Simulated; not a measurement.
# La2S2O2Cu2, PBE: a self-consistent calculation at fixed positions

Program: an electronic-structure code (development build), plane waves with its own PAW datasets. The cell is a known structure type with other elements put in, at an estimated volume. It was generated, and needn't be a real material.

## Input

Lengths are in Å, energies in eV and positions fractional. Keys for the starting density, mixing and convergence are left out.

```yaml
crystal:
  lattice:
    - [3.981144, 0.0, 0.0]
    - [0.0, 3.981144, 0.0]
    - [0.0, 0.0, 8.871677]
  atoms:
    - { symbol: La, position: [0.25, 0.25, 0.13612] }
    - { symbol: La, position: [0.75, 0.75, 0.86388] }
    - { symbol: S, position: [0.25, 0.25, 0.69432] }
    - { symbol: S, position: [0.75, 0.75, 0.30568] }
    - { symbol: O, position: [0.75, 0.25, 0.0] }
    - { symbol: O, position: [0.25, 0.75, 0.0] }
    - { symbol: Cu, position: [0.75, 0.25, 0.5] }
    - { symbol: Cu, position: [0.25, 0.75, 0.5] }
kpoints:
  mp_grid: { grid: [5, 5, 2], shift: [0.0, 0.0, 0.0] }
magnetization:
  spin_polarized: false
scf:
  occupations: { method: fermi_dirac }
  lower_state_search: "off"
hamiltonian:
  pseudopotentials: { kind: paw }
  xc: pbe
basis:
  ecutwfc: 420
```

## Result

- Free energy: -28700.1786 eV per cell, -3587.5223 eV per atom (its zero depends on the PAW datasets)
- Energy extrapolated to zero smearing: -28700.1785 eV per cell
- Valence electrons: 84
- k-points at the start of the run: 12
- Spin: not polarised

Electrons near each atom are the smooth valence density's integral over a sphere (radii in Å: La 1.40, S 1.32, O 0.95, Cu 1.40). The spheres may overlap, only waves up to 11 Å⁻¹ are summed, and the values aren't ionic charges.

| Atom | Electrons |
|---|---|
| La 1 | 8.39 |
| La 2 | 8.39 |
| S 3 | 5.29 |
| S 4 | 5.29 |
| O 5 | 5.76 |
| O 6 | 5.76 |
| Cu 7 | 18.19 |
| Cu 8 | 18.19 |

Long-wave Fourier components of the smooth valence density, as its integral over the cell times exp(-iG·r), in electrons:

| h k l | d, Å | Re | Im |
|---|---|---|---|
| 0 0 1 | 8.872 | -16.1 | 0.00 |
| 0 0 2 | 4.436 | 35.8 | 0.00 |
| 0 1 1 | 3.632 | -1.54 | 0.00 |
| 0 1 -1 | 3.632 | 1.54 | 0.00 |
| 1 0 1 | 3.632 | -1.54 | 0.00 |
| 1 0 -1 | 3.632 | 1.54 | 0.00 |
| 0 1 2 | 2.963 | -11.2 | 0.00 |
| 0 1 -2 | 2.963 | 11.2 | 0.00 |
| 1 0 2 | 2.963 | -11.2 | 0.00 |
| 1 0 -2 | 2.963 | 11.2 | 0.00 |
| 0 0 3 | 2.957 | -22.1 | 0.00 |
| 1 1 0 | 2.815 | 25.2 | 0.00 |
| 1 -1 0 | 2.815 | -25.2 | 0.00 |
| 1 1 1 | 2.683 | -22.1 | 0.00 |

This state isn't known to be the ground state.
